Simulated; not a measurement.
# TlVN3O6, r2SCAN: a self-consistent calculation at fixed positions

Program: an electronic-structure code (development build), plane waves with its own PAW datasets. The cell is a known structure type with other elements put in, at an estimated volume. It was generated, and needn't be a real material.

## Input

Lengths are in Å, energies in eV and positions fractional. Keys for the starting density, mixing and convergence are left out.

```yaml
crystal:
  lattice:
    - [5.25273, 0.0, 0.0]
    - [0.0, 5.25273, 0.0]
    - [0.0, 0.0, 5.25273]
  atoms:
    - { symbol: Tl, position: [0.0, 0.0, 0.0] }
    - { symbol: V, position: [0.5, 0.5, 0.5] }
    - { symbol: "N", position: [0.0, 0.5, 0.5] }
    - { symbol: "N", position: [0.5, 0.0, 0.5] }
    - { symbol: "N", position: [0.5, 0.5, 0.0] }
    - { symbol: O, position: [0.0, 0.24, 0.5] }
    - { symbol: O, position: [0.0, 0.76, 0.5] }
    - { symbol: O, position: [0.5, 0.0, 0.24] }
    - { symbol: O, position: [0.5, 0.0, 0.76] }
    - { symbol: O, position: [0.24, 0.5, 0.0] }
    - { symbol: O, position: [0.76, 0.5, 0.0] }
kpoints:
  mp_grid: { grid: [4, 4, 4], shift: [0.5, 0.5, 0.5] }
magnetization:
  spin_polarized: false
scf:
  occupations: { method: fermi_dirac, width: 0.0579 }
  lower_state_search: "off"
hamiltonian:
  pseudopotentials: { kind: paw }
  xc: r2scan
basis:
  ecutwfc: 500
```

## Result

- Free energy: -18913.5997 eV per cell, -1719.4182 eV per atom (its zero depends on the PAW datasets)
- Energy extrapolated to zero smearing: -18913.4995 eV per cell
- Valence electrons: 77
- k-points at the start of the run: 4
- Spin: not polarised

Electrons near each atom are the smooth valence density's integral over a sphere (radii in Å: Tl 1.40, V 1.40, N 1.02, O 0.95). The spheres may overlap, only waves up to 11 Å⁻¹ are summed, and the values aren't ionic charges.

| Atom | Electrons |
|---|---|
| Tl 1 | 11.12 |
| V 2 | 11.41 |
| N 3 | 5.30 |
| N 4 | 5.30 |
| N 5 | 5.30 |
| O 6 | 5.64 |
| O 7 | 5.64 |
| O 8 | 5.64 |
| O 9 | 5.64 |
| O 10 | 5.64 |
| O 11 | 5.64 |

Long-wave Fourier components of the smooth valence density, as its integral over the cell times exp(-iG·r), in electrons:

| h k l | d, Å | Re | Im |
|---|---|---|---|
| 0 0 1 | 5.253 | -4.01 | 0.00 |
| 0 1 0 | 5.253 | -4.01 | 0.00 |
| 1 0 0 | 5.253 | -4.01 | 0.00 |
| 0 1 1 | 3.714 | 4.40 | 0.00 |
| 0 1 -1 | 3.714 | 4.40 | 0.00 |
| 1 0 1 | 3.714 | 4.40 | 0.00 |
| 1 0 -1 | 3.714 | 4.40 | 0.00 |
| 1 1 0 | 3.714 | 4.40 | 0.00 |
| 1 -1 0 | 3.714 | 4.40 | 0.00 |
| 1 1 1 | 3.033 | 6.45 | 0.00 |
| 1 1 -1 | 3.033 | 6.45 | 0.00 |
| 1 -1 1 | 3.033 | 6.45 | 0.00 |
| 1 -1 -1 | 3.033 | 6.45 | 0.00 |
| 0 0 2 | 2.626 | 29.4 | 0.00 |

This state isn't known to be the ground state.
